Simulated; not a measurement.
# NOH, PBE: a self-consistent calculation at fixed positions

Program: an electronic-structure code (development build), plane waves with its own PAW datasets. The system is an isolated atom, molecule or cluster in a periodic box.

## Input

Lengths are in Å, energies in eV and positions fractional. Keys for the starting density, mixing and convergence are left out.

```yaml
crystal:
  lattice:
    - [12.105584, 0.0, 0.0]
    - [0.0, 13.04541, 0.0]
    - [0.0, 0.0, 12.089712]
  atoms:
    - { symbol: "N", position: [0.498043938, 0.476862844, 0.530179397] }
    - { symbol: O, position: [0.469204615, 0.564598141, 0.513039631] }
    - { symbol: H, position: [0.530795385, 0.435401859, 0.469820603] }
kpoints:
  mp_grid: { grid: [1, 1, 1], shift: [0.0, 0.0, 0.0] }
magnetization:
  spin_polarized: false
scf:
  occupations: { method: gaussian, width: 0.0377 }
  lower_state_search: "off"
hamiltonian:
  pseudopotentials: { kind: paw }
  xc: pbe
basis:
  ecutwfc: 420
```

## Result

- Free energy: -963.5976 eV per cell, -321.1992 eV per atom (its zero depends on the PAW datasets)
- Energy extrapolated to zero smearing: -963.5976 eV per cell
- Valence electrons: 12
- k-points at the start of the run: 1
- Spin: not polarised

Electrons near each atom are the smooth valence density's integral over a sphere (radii in Å: N 1.02, O 0.95, H 0.66). The spheres may overlap, only waves up to 11 Å⁻¹ are summed, and the values aren't ionic charges.

| Atom | Electrons |
|---|---|
| N 1 | 5.62 |
| O 2 | 5.90 |
| H 3 | 1.03 |

Long-wave Fourier components of the smooth valence density, as its integral over the cell times exp(-iG·r), in electrons:

| h k l | d, Å | Re | Im |
|---|---|---|---|
| 0 1 0 | 13.045 | -11.1 | 1.33 |
| 1 0 0 | 12.106 | -11.6 | -1.07 |
| 0 0 1 | 12.090 | -11.5 | 1.33 |
| 1 1 0 | 8.874 | 11.2 | -0.30 |
| 1 -1 0 | 8.874 | 10.2 | 2.24 |
| 0 1 1 | 8.867 | 10.6 | -2.58 |
| 0 1 -1 | 8.867 | 10.8 | -0.07 |
| 1 0 1 | 8.554 | 11.3 | -0.24 |
| 1 0 -1 | 8.554 | 11.0 | 2.33 |
| 1 1 1 | 7.154 | -10.9 | 1.55 |
| 1 1 -1 | 7.154 | -10.7 | -0.92 |
| 1 -1 1 | 7.154 | -10.0 | -1.01 |
| 1 -1 -1 | 7.154 | -9.62 | -3.39 |
| 0 2 0 | 6.523 | 8.75 | -2.22 |

This state isn't known to be the ground state.
